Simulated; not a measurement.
# O8Ag6As2, PBE: a self-consistent calculation at fixed positions

Program: an electronic-structure code (development build), plane waves with its own PAW datasets. The cell is a slab in vacuum. It was generated, and needn't be a real material.

## Input

Lengths are in Å, energies in eV and positions fractional. Keys for the starting density, mixing and convergence are left out.

```yaml
crystal:
  lattice:
    - [8.573918, 0.0, 0.0]
    - [-0.05679, 5.971155, 0.0]
    - [0.0, 0.0, 17.60873628]
  atoms:
    - { symbol: O, position: [0.650164, 0.328295, 0.52488325] }
    - { symbol: O, position: [0.294409, 0.13591, 0.45488899] }
    - { symbol: O, position: [0.943774, 0.338104, 0.52907038] }
    - { symbol: O, position: [0.300999, 0.125768, 0.60086515] }
    - { symbol: O, position: [0.805399, 0.644255, 0.45727762] }
    - { symbol: O, position: [0.133218, 0.826148, 0.52472736] }
    - { symbol: O, position: [0.782739, 0.626289, 0.59841162] }
    - { symbol: O, position: [0.444179, 0.836794, 0.51970855] }
    - { symbol: Ag, position: [0.667214, 0.966711, 0.58595862] }
    - { symbol: Ag, position: [0.161031, 0.488325, 0.46730987] }
    - { symbol: Ag, position: [0.930189, 0.988907, 0.46678263] }
    - { symbol: Ag, position: [0.428647, 0.467816, 0.58850114] }
    - { symbol: Ag, position: [0.551991, 0.238778, 0.39913485] }
    - { symbol: Ag, position: [0.54136, 0.749591, 0.40473642] }
    - { symbol: As, position: [0.289616, 0.988326, 0.5238823] }
    - { symbol: As, position: [0.803842, 0.47508, 0.52716483] }
kpoints:
  mp_grid: { grid: [2, 3, 1], shift: [0.0, 0.0, 0.0] }
magnetization:
  spin_polarized: false
scf:
  occupations: { method: fermi_dirac }
hamiltonian:
  pseudopotentials: { kind: paw }
  xc: pbe
basis:
  ecutwfc: 420
efield:
  axis: 3
  dipole_correction: true
```

## Result

- Free energy: -59776.0550 eV per cell, -3736.0034 eV per atom (its zero depends on the PAW datasets)
- Energy extrapolated to zero smearing: -59775.9675 eV per cell
- Valence electrons: 192
- k-points at the start of the run: 4
- Spin: not polarised

Electrons near each atom are the smooth valence density's integral over a sphere (radii in Å: O 0.95, Ag 1.40, As 1.40). The spheres may overlap, only waves up to 11 Å⁻¹ are summed, and the values aren't ionic charges.

| Atom | Electrons |
|---|---|
| O 1 | 5.88 |
| O 2 | 6.00 |
| O 3 | 6.11 |
| O 4 | 5.83 |
| O 5 | 5.85 |
| O 6 | 5.79 |
| O 7 | 5.89 |
| O 8 | 5.84 |
| Ag 9 | 17.81 |
| Ag 10 | 17.84 |
| Ag 11 | 17.86 |
| Ag 12 | 17.79 |
| Ag 13 | 17.78 |
| Ag 14 | 17.83 |
| As 15 | 18.64 |
| As 16 | 19.46 |

Long-wave Fourier components of the smooth valence density, as the integral over the cell of the density times exp(-iG·r), in electrons:

| h k l | d, Å | Re | Im |
|---|---|---|---|
| 0 0 1 | 17.609 | -173 | 2.45 |
| 0 0 2 | 8.804 | 124 | -4.67 |
| 1 0 0 | 8.573 | -31.9 | 10.6 |
| 1 0 1 | 7.708 | 22.3 | -6.03 |
| 1 0 -1 | 7.708 | 22.2 | -9.36 |
| 1 0 2 | 6.142 | 3.07 | 0.12 |
| 1 0 -2 | 6.142 | 1.15 | 0.59 |
| 0 1 0 | 5.971 | 1.38 | -0.69 |
| 0 0 3 | 5.870 | -63.0 | 6.12 |
| 0 1 1 | 5.655 | -1.23 | -1.21 |
| 0 1 -1 | 5.655 | -1.31 | 1.68 |
| 0 1 2 | 4.942 | 0.48 | 3.12 |
| 0 1 -2 | 4.942 | 1.52 | -1.57 |
| 1 -1 0 | 4.922 | 4.95 | -4.94 |

This state isn't known to be the ground state.
